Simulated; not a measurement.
# La2Fe2As2O2, PBE: a self-consistent calculation at fixed positions

Program: an electronic-structure code (development build), plane waves with its own PAW datasets. The cell is strained, with displaced atoms. It was generated, and needn't be a real material.

## Input

Lengths are in Å, energies in eV and positions fractional. Keys for the starting density, mixing and convergence are left out.

```yaml
crystal:
  lattice:
    - [4.059271, -0.023921, 0.035209]
    - [-0.023921, 4.086714, -0.009935]
    - [0.076266, -0.021519, 8.960772]
  atoms:
    - { symbol: La, position: [0.24657, 0.2429, 0.141028] }
    - { symbol: La, position: [0.742359, 0.730074, 0.867285] }
    - { symbol: Fe, position: [0.745173, 0.24698, 0.500037], spin: 4, spin_axis: [1.0, 0.0, 0.0] }
    - { symbol: Fe, position: [0.248357, 0.752135, 0.493524], spin: 4, spin_axis: [-0.5, 0.86602, 0.0] }
    - { symbol: As, position: [0.250513, 0.233337, 0.648369] }
    - { symbol: As, position: [0.744785, 0.740854, 0.347912] }
    - { symbol: O, position: [0.744934, 0.260465, 0.001312] }
    - { symbol: O, position: [0.269577, 0.760669, 0.0015] }
kpoints:
  mp_grid: { grid: [5, 5, 2], shift: [0.5, 0.5, 0.5] }
magnetization:
  noncollinear: true
  spin_orbit: false
scf:
  occupations: { method: fermi_dirac }
hamiltonian:
  pseudopotentials: { kind: paw }
  xc: pbe
basis:
  ecutwfc: 420
```

## Result

- Free energy: -32317.6180 eV per cell, -4039.7022 eV per atom (its zero depends on the PAW datasets)
- Energy extrapolated to zero smearing: -32317.5373 eV per cell
- Valence electrons: 96
- k-points at the start of the run: 25
- Spin: spinor wavefunctions
- Total spin moment of the cell: about (0.0, 0.0, 0.0) μB

Electrons near each atom are the smooth valence density's integral over a sphere (radii in Å: La 1.40, Fe 1.40, As 1.40, O 0.95). The spheres may overlap, only waves up to 11 Å⁻¹ are summed, and the values aren't ionic charges. The spin moments are the program's own, under a smooth weight round each atom that overlaps its neighbours', so an atom can show some of a neighbour's spin and they needn't add up to the total.

| Atom | Electrons | Spin moment (x, y, z), μB |
|---|---|---|
| La 1 | 8.26 | 0.00, 0.00, 0.00 |
| La 2 | 8.30 | 0.00, 0.00, 0.00 |
| Fe 3 | 15.64 | 1.77, -1.02, 0.00 |
| Fe 4 | 15.65 | -1.77, 1.02, 0.00 |
| As 5 | 14.26 | 0.00, 0.00, 0.00 |
| As 6 | 14.29 | 0.00, 0.00, 0.00 |
| O 7 | 5.71 | 0.00, 0.00, 0.00 |
| O 8 | 5.72 | 0.00, 0.00, 0.00 |

Long-wave Fourier components of the smooth valence density, as its integral over the cell times exp(-iG·r), in electrons:

| h k l | d, Å | Re | Im |
|---|---|---|---|
| 0 0 1 | 8.960 | -23.1 | -1.25 |
| 0 0 2 | 4.480 | 28.2 | 0.84 |
| 0 1 0 | 4.087 | 0.51 | 0.01 |
| 1 0 0 | 4.059 | -1.66 | 0.03 |
| 0 1 -1 | 3.725 | -11.7 | -0.40 |
| 1 0 1 | 3.721 | 9.25 | 0.46 |
| 0 1 1 | 3.712 | 9.63 | 1.19 |
| 1 0 -1 | 3.673 | -10.1 | 0.47 |
| 1 0 2 | 3.034 | -27.3 | -0.50 |
| 0 1 -2 | 3.026 | 28.4 | 2.16 |
| 0 1 2 | 3.012 | -27.7 | -2.29 |
| 0 0 3 | 2.987 | -1.18 | -0.41 |
| 1 0 -2 | 2.982 | 25.2 | 0.56 |
| 1 -1 0 | 2.897 | -4.03 | -2.28 |

This state isn't known to be the ground state.
